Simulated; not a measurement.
# LaAu3, a composed functional: a self-consistent calculation at fixed positions

Program: an electronic-structure code (development build), plane waves with its own PAW datasets. The cell is a known structure type with other elements put in, then strained and with its atoms displaced. It was generated, and needn't be a real material.

## Input

Lengths are in Å, energies in eV and positions fractional. Keys for the starting density, mixing and convergence are left out.

```yaml
crystal:
  lattice:
    - [4.347297, -7.0e-05, 0.017332]
    - [-7.0e-05, 4.361049, 0.005148]
    - [0.017332, 0.005148, 4.390517]
  atoms:
    - { symbol: La, position: [0.074501, 0.963404, 0.942738] }
    - { symbol: Au, position: [0.016697, 0.50297, 0.475932] }
    - { symbol: Au, position: [0.505024, 0.038089, 0.482035] }
    - { symbol: Au, position: [0.494987, 0.48111, 0.970871] }
kpoints:
  mp_grid: { grid: [4, 4, 4], shift: [0.0, 0.0, 0.0] }
magnetization:
  spin_polarized: false
scf:
  occupations: { method: fermi_dirac, width: 0.0572 }
  lower_state_search: "off"
hamiltonian:
  pseudopotentials: { kind: paw }
  xc: { exchange: pbe, correlation: pbe }
basis:
  ecutwfc: 420
```

## Result

- Free energy: -45699.4579 eV per cell, -11424.8645 eV per atom (its zero depends on the PAW datasets)
- Energy extrapolated to zero smearing: -45699.4458 eV per cell
- Valence electrons: 68
- k-points at the start of the run: 36
- Spin: not polarised

Electrons near each atom are the smooth valence density's integral over a sphere (radii in Å: La 1.40, Au 1.40). The spheres may overlap, only waves up to 11 Å⁻¹ are summed, and the values aren't ionic charges.

| Atom | Electrons |
|---|---|
| La 1 | 8.37 |
| Au 2 | 17.87 |
| Au 3 | 17.91 |
| Au 4 | 17.91 |

Long-wave Fourier components of the smooth valence density, as its integral over the cell times exp(-iG·r), in electrons:

| h k l | d, Å | Re | Im |
|---|---|---|---|
| 0 0 1 | 4.390 | -8.93 | 1.10 |
| 0 1 0 | 4.361 | -8.99 | -3.50 |
| 1 0 0 | 4.347 | -9.25 | -4.55 |
| 1 0 1 | 3.101 | -7.56 | -2.62 |
| 0 1 1 | 3.098 | -7.99 | 1.86 |
| 0 1 -1 | 3.090 | -7.26 | 2.29 |
| 1 -1 0 | 3.079 | -8.49 | -5.18 |
| 1 1 0 | 3.079 | -7.52 | 5.46 |
| 1 0 -1 | 3.077 | -8.73 | 0.00 |
| 1 1 1 | 2.529 | 31.6 | 2.31 |
| 1 -1 1 | 2.526 | 31.5 | 3.72 |
| 1 -1 -1 | 2.516 | 30.0 | -6.39 |
| 1 1 -1 | 2.512 | 30.5 | -8.14 |
| 0 0 2 | 2.195 | 24.8 | 8.42 |

This state isn't known to be the ground state.
